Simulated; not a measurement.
# Cl2Bi2O2, PBE: a self-consistent calculation at fixed positions

Program: an electronic-structure code (development build), plane waves with its own PAW datasets. The cell is a crystal's, with a point defect. It was generated, and needn't be a real material.

## Input

Lengths are in Å, energies in eV and positions fractional. Keys for the starting density, mixing and convergence are left out.

```yaml
crystal:
  lattice:
    - [3.921948, -0.004003, -0.019777]
    - [-0.004003, 3.938603, -0.007711]
    - [-0.03747, -0.014609, 7.379929]
  atoms:
    - { symbol: Cl, position: [0.006569, 0.483928, 0.169699] }
    - { symbol: Bi, position: [0.515556, 0.059481, 0.843035] }
    - { symbol: O, position: [0.0142, 0.99403, 0.995089] }
    - { symbol: O, position: [0.523674, 0.553076, 0.032454] }
    - { symbol: Bi, position: [0.932062, 0.511323, 0.63524] }
    - { symbol: Cl, position: [0.574827, 0.991647, 0.404717] }
kpoints:
  mp_grid: { grid: [5, 5, 3], shift: [0.5, 0.5, 0.0] }
magnetization:
  spin_polarized: false
scf:
  occupations: { method: fermi_dirac }
  lower_state_search: "off"
hamiltonian:
  pseudopotentials: { kind: paw }
  xc: pbe
basis:
  ecutwfc: 420
```

## Result

- Free energy: -28080.1588 eV per cell, -4680.0265 eV per atom (its zero depends on the PAW datasets)
- Energy extrapolated to zero smearing: -28080.0727 eV per cell
- Valence electrons: 56
- k-points at the start of the run: 38
- Spin: not polarised

Electrons near each atom are the smooth valence density's integral over a sphere (radii in Å: Cl 1.28, Bi 1.40, O 0.95). The spheres may overlap, only waves up to 11 Å⁻¹ are summed, and the values aren't ionic charges.

| Atom | Electrons |
|---|---|
| Cl 1 | 5.96 |
| Bi 2 | 12.80 |
| O 3 | 5.49 |
| O 4 | 5.41 |
| Bi 5 | 12.72 |
| Cl 6 | 6.11 |

Long-wave Fourier components of the smooth valence density, as the integral over the cell of the density times exp(-iG·r), in electrons:

| h k l | d, Å | Re | Im |
|---|---|---|---|
| 0 0 1 | 7.380 | 7.74 | 10.8 |
| 0 1 0 | 3.939 | -0.18 | -1.27 |
| 1 0 0 | 3.922 | -0.36 | 7.28 |
| 0 0 2 | 3.690 | 3.67 | -1.86 |
| 0 1 -1 | 3.480 | 3.13 | -3.37 |
| 1 0 -1 | 3.478 | -2.54 | -1.57 |
| 0 1 1 | 3.469 | 7.83 | 1.60 |
| 1 0 1 | 3.449 | -7.52 | -5.09 |
| 1 -1 0 | 2.782 | -10.6 | -3.17 |
| 1 1 0 | 2.776 | -11.0 | -0.30 |
| 1 0 -2 | 2.701 | -1.28 | 15.6 |
| 0 1 -2 | 2.698 | -1.46 | -17.2 |
| 0 1 2 | 2.687 | 4.44 | 22.2 |
| 1 0 2 | 2.674 | 0.93 | -15.4 |

This state isn't known to be the ground state.
